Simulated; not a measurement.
# C4N2H4, HSE06: a self-consistent calculation at fixed positions

Program: an electronic-structure code (development build), plane waves with its own PAW datasets. The system is an isolated atom, molecule or cluster in a periodic box.

## Input

Lengths are in Å, energies in eV and positions fractional. Keys for the starting density, mixing and convergence are left out.

```yaml
crystal:
  lattice:
    - [11.708523, 0.0, 0.0]
    - [0.0, 9.938959, 0.0]
    - [0.0, 0.0, 10.157039]
  atoms:
    - { symbol: C, position: [0.380949395, 0.507102604, 0.504074978] }
    - { symbol: C, position: [0.423066485, 0.403588599, 0.576753955] }
    - { symbol: "N", position: [0.541491491, 0.357361563, 0.578941888] }
    - { symbol: C, position: [0.600940693, 0.415711539, 0.483277653] }
    - { symbol: "N", position: [0.569425993, 0.517080077, 0.400561809] }
    - { symbol: C, position: [0.460870464, 0.559515759, 0.409293065] }
    - { symbol: H, position: [0.30335184, 0.540279728, 0.518267238] }
    - { symbol: H, position: [0.372752121, 0.358828928, 0.650311276] }
    - { symbol: H, position: [0.69664816, 0.381359558, 0.475694908] }
    - { symbol: H, position: [0.429289916, 0.642638437, 0.349688724] }
kpoints:
  mp_grid: { grid: [1, 1, 1], shift: [0, 0, 0] }
magnetization:
  spin_polarized: false
scf:
  occupations: { method: fixed }
hamiltonian:
  pseudopotentials: { kind: paw }
  xc: hse06
basis:
  ecutwfc: 420
```

## Result

- Free energy: -1833.5224 eV per cell, -183.3522 eV per atom (its zero depends on the PAW datasets)
- Valence electrons: 30
- k-points at the start of the run: 1
- Spin: not polarised

Electrons near each atom are the smooth valence density's integral over a sphere (radii in Å: C 1.06, N 1.02, H 0.66). The spheres may overlap, only waves up to 11 Å⁻¹ are summed, and the values aren't ionic charges.

| Atom | Electrons |
|---|---|
| C 1 | 4.83 |
| C 2 | 4.65 |
| N 3 | 5.30 |
| C 4 | 4.85 |
| N 5 | 5.43 |
| C 6 | 4.72 |
| H 7 | 1.03 |
| H 8 | 0.93 |
| H 9 | 0.79 |
| H 10 | 0.88 |

Long-wave Fourier components of the smooth valence density, as its integral over the cell times exp(-iG·r), in electrons:

| h k l | d, Å | Re | Im |
|---|---|---|---|
| 1 0 0 | 11.709 | -24.4 | -0.64 |
| 0 0 1 | 10.157 | -25.2 | -1.14 |
| 0 1 0 | 9.939 | -24.3 | -6.22 |
| 1 0 1 | 7.672 | 22.0 | 1.57 |
| 1 0 -1 | 7.672 | 18.8 | -0.62 |
| 1 1 0 | 7.577 | 21.5 | 5.92 |
| 1 -1 0 | 7.577 | 17.8 | -4.18 |
| 0 1 1 | 7.104 | 25.1 | 7.59 |
| 0 1 -1 | 7.104 | 16.0 | 3.47 |
| 1 1 1 | 6.073 | -23.9 | -7.93 |
| 1 1 -1 | 6.073 | -12.6 | -2.72 |
| 1 -1 1 | 6.073 | -12.1 | 2.49 |
| 1 -1 -1 | 6.073 | -17.2 | 4.91 |
| 2 0 0 | 5.854 | 12.2 | 0.24 |

This state isn't known to be the ground state.
